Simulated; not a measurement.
# TmNaS2, PBE: a self-consistent calculation at fixed positions

Program: an electronic-structure code (development build), plane waves with its own PAW datasets. The cell is a slab in vacuum. It was generated, and needn't be a real material.

## Input

Lengths are in Å, energies in eV and positions fractional. Keys for the starting density, mixing and convergence are left out.

```yaml
crystal:
  lattice:
    - [7.152051, 0.0, 0.0]
    - [1.140733, -3.900443, 0.0]
    - [0.0, 0.0, 11.654043]
  atoms:
    - { symbol: Tm, position: [0.443131, 0.20558, 0.176237] }
    - { symbol: Na, position: [0.986732, 0.944598, 0.032048] }
    - { symbol: S, position: [0.695244, 0.601638, 0.10504] }
    - { symbol: S, position: [0.20408, 0.822511, 0.255475] }
kpoints:
  mp_grid: { grid: [3, 5, 1], shift: [0.0, 0.0, 0.0] }
magnetization:
  spin_polarized: false
scf:
  occupations: { method: fermi_dirac }
  lower_state_search: "off"
hamiltonian:
  pseudopotentials: { kind: paw }
  xc: pbe
basis:
  ecutwfc: 420
```

## Result

- Free energy: -16205.5068 eV per cell, -4051.3767 eV per atom (its zero depends on the PAW datasets)
- Energy extrapolated to zero smearing: -16205.2872 eV per cell
- Valence electrons: 44
- k-points at the start of the run: 8
- Spin: not polarised

Electrons near each atom are the smooth valence density's integral over a sphere (radii in Å: Tm 1.40, Na 1.40, S 1.32). The spheres may overlap, only waves up to 11 Å⁻¹ are summed, and the values aren't ionic charges.

| Atom | Electrons |
|---|---|
| Tm 1 | 20.73 |
| Na 2 | 8.15 |
| S 3 | 5.21 |
| S 4 | 5.15 |

Long-wave Fourier components of the smooth valence density, as its integral over the cell times exp(-iG·r), in electrons:

| h k l | d, Å | Re | Im |
|---|---|---|---|
| 0 0 1 | 11.654 | 22.7 | -31.0 |
| 1 0 0 | 6.864 | -11.6 | -6.55 |
| 1 0 1 | 5.915 | -10.4 | 16.4 |
| 1 0 -1 | 5.915 | 5.94 | -13.1 |
| 0 0 2 | 5.827 | -8.53 | -24.0 |
| 1 0 2 | 4.442 | 14.9 | 22.3 |
| 1 0 -2 | 4.442 | 16.5 | -2.76 |
| 0 1 0 | 3.900 | 10.2 | -8.71 |
| 1 1 0 | 3.893 | -1.29 | 12.8 |
| 0 0 3 | 3.885 | -12.9 | -0.76 |
| 0 1 1 | 3.699 | -3.43 | -8.79 |
| 0 1 -1 | 3.699 | 16.2 | 1.99 |
| 1 1 1 | 3.692 | 11.2 | 11.5 |
| 1 1 -1 | 3.692 | -9.44 | 1.41 |

This state isn't known to be the ground state.
